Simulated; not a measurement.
# Ga2Li2CaAuBi, r2SCAN: a self-consistent calculation at fixed positions

Program: an electronic-structure code (development build), plane waves with its own PAW datasets. The cell is a stack of two films. It was generated, and needn't be a real material.

## Input

Lengths are in Å, energies in eV and positions fractional. Keys for the starting density, mixing and convergence are left out.

```yaml
crystal:
  lattice:
    - [4.478207, 0.039346, 0.187368]
    - [2.273178, 4.175583, 0.073591]
    - [0.328606, -0.04069, 8.217478]
  atoms:
    - { symbol: Ga, position: [0.817588, 0.825929, 0.233371] }
    - { symbol: Ga, position: [0.145606, 0.173008, 0.342659] }
    - { symbol: Li, position: [0.115352, 0.185007, 0.055124] }
    - { symbol: Li, position: [0.518729, 0.470417, 0.15353] }
    - { symbol: Ca, position: [0.217714, 0.738897, 0.77228] }
    - { symbol: Au, position: [0.582382, 0.048819, 0.888239] }
    - { symbol: Bi, position: [0.506103, 0.100591, 0.503346] }
kpoints:
  mp_grid: { grid: [5, 4, 3], shift: [0.5, 0.5, 0.5] }
magnetization:
  spin_polarized: false
scf:
  occupations: { method: fermi_dirac }
  lower_state_search: "off"
hamiltonian:
  pseudopotentials: { kind: paw }
  xc: r2scan
basis:
  ecutwfc: 500
```

## Result

- Free energy: -35385.0743 eV per cell, -5055.0106 eV per atom (its zero depends on the PAW datasets)
- Energy extrapolated to zero smearing: -35385.0387 eV per cell
- Valence electrons: 76
- k-points at the start of the run: 30
- Spin: not polarised

Electrons near each atom are the smooth valence density's integral over a sphere (radii in Å: Ga 1.40, Li 1.40, Ca 1.40, Au 1.40, Bi 1.40). The spheres may overlap, only waves up to 11 Å⁻¹ are summed, and the values aren't ionic charges.

| Atom | Electrons |
|---|---|
| Ga 1 | 12.04 |
| Ga 2 | 12.66 |
| Li 3 | 3.14 |
| Li 4 | 2.64 |
| Ca 5 | 8.48 |
| Au 6 | 17.96 |
| Bi 7 | 13.39 |

Long-wave Fourier components of the smooth valence density, as its integral over the cell times exp(-iG·r), in electrons:

| h k l | d, Å | Re | Im |
|---|---|---|---|
| 0 0 1 | 8.196 | -0.11 | -4.95 |
| 0 1 0 | 4.155 | 30.4 | -6.08 |
| 0 0 2 | 4.098 | -7.33 | 19.9 |
| 1 1 0 | 3.964 | -20.5 | 15.4 |
| 1 0 0 | 3.906 | -11.0 | 0.90 |
| 0 1 -1 | 3.723 | 2.81 | 6.24 |
| 0 1 1 | 3.690 | -3.35 | 8.28 |
| 1 1 1 | 3.667 | -5.16 | 14.2 |
| 1 0 1 | 3.636 | 2.06 | -6.64 |
| 1 1 -1 | 3.478 | 11.7 | -2.14 |
| 1 0 -1 | 3.425 | -5.84 | 22.1 |
| 1 1 2 | 2.950 | -7.19 | -9.84 |
| 1 0 2 | 2.942 | -11.1 | -4.01 |
| 0 1 -2 | 2.934 | -5.41 | -30.7 |

This state isn't known to be the ground state.
